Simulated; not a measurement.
# SnMn3N, PBEsol with spin-orbit coupling: a self-consistent calculation at fixed positions

Program: an electronic-structure code (development build), plane waves with its own PAW datasets. The cell is strained, with displaced atoms. It was generated, and needn't be a real material.

## Input

Lengths are in Å, energies in eV and positions fractional. Keys for the starting density, mixing and convergence are left out.

```yaml
crystal:
  lattice:
    - [4.106863, 0.011977, -0.011573]
    - [0.011977, 4.09601, -0.017892]
    - [-0.011573, -0.017892, 4.095486]
  atoms:
    - { symbol: Sn, position: [0.007132, 0.01696, 0.987269] }
    - { symbol: Mn, position: [0.005329, 0.516892, 0.495342], spin: 4.5, spin_axis: [-0.00283, -0.00437, 0.99999] }
    - { symbol: Mn, position: [0.476671, 0.986107, 0.485623], spin: 4.5, spin_axis: [-0.00283, -0.00437, 0.99999] }
    - { symbol: Mn, position: [0.492658, 0.50483, 0.006502], spin: 4.5, spin_axis: [-0.00283, -0.00437, 0.99999] }
    - { symbol: "N", position: [0.47591, 0.496145, 0.489283] }
kpoints:
  mp_grid: { grid: [5, 5, 5], shift: [0.0, 0.5, 0.5] }
magnetization:
  noncollinear: true
  spin_orbit: true
scf:
  occupations: { method: gaussian, width: 0.1054 }
hamiltonian:
  pseudopotentials: { kind: paw_fr }
  xc: pbesol
basis:
  ecutwfc: 420
```

## Result

- Free energy: -17937.6646 eV per cell, -3587.5329 eV per atom (its zero depends on the PAW datasets)
- Energy extrapolated to zero smearing: -17937.6526 eV per cell
- Valence electrons: 64
- k-points at the start of the run: 125
- Spin: spinor wavefunctions
- Total spin moment of the cell: about (0.1, 0.0, -0.1) μB

Electrons near each atom are the smooth valence density's integral over a sphere (radii in Å: Sn 1.40, Mn 1.40, N 1.02). The spheres may overlap, only waves up to 11 Å⁻¹ are summed, and the values aren't ionic charges. The spin moments are the program's own, under a smooth weight round each atom that overlaps its neighbours', so an atom can show some of a neighbour's spin and they needn't add up to the total.

| Atom | Electrons | Spin moment (x, y, z), μB |
|---|---|---|
| Sn 1 | 12.40 | 0.00, 0.00, 0.00 |
| Mn 2 | 14.64 | 2.31, -1.02, -0.97 |
| Mn 3 | 14.62 | -0.98, 2.23, -1.18 |
| Mn 4 | 14.61 | -1.23, -1.25, 2.10 |
| N 5 | 4.98 | 0.01, -0.01, 0.00 |

Long-wave Fourier components of the smooth valence density, as its integral over the cell times exp(-iG·r), in electrons:

| h k l | d, Å | Re | Im |
|---|---|---|---|
| 1 0 0 | 4.107 | -5.76 | -3.83 |
| 0 1 0 | 4.096 | -5.95 | 1.54 |
| 0 0 1 | 4.095 | -5.91 | -1.41 |
| 0 1 -1 | 2.909 | 0.75 | -3.08 |
| 1 1 0 | 2.909 | 1.23 | -1.40 |
| 1 0 -1 | 2.908 | 0.96 | -0.38 |
| 1 0 1 | 2.892 | 0.60 | 3.40 |
| 1 -1 0 | 2.892 | 0.94 | 0.34 |
| 0 1 1 | 2.884 | 1.10 | -1.77 |
| 1 1 -1 | 2.383 | 29.8 | -1.49 |
| 1 -1 1 | 2.365 | 29.8 | 2.88 |
| 1 1 1 | 2.360 | 29.5 | 0.50 |
| 1 -1 -1 | 2.360 | 29.8 | 0.85 |
| 2 0 0 | 2.053 | 30.1 | 2.56 |

This state isn't known to be the ground state.
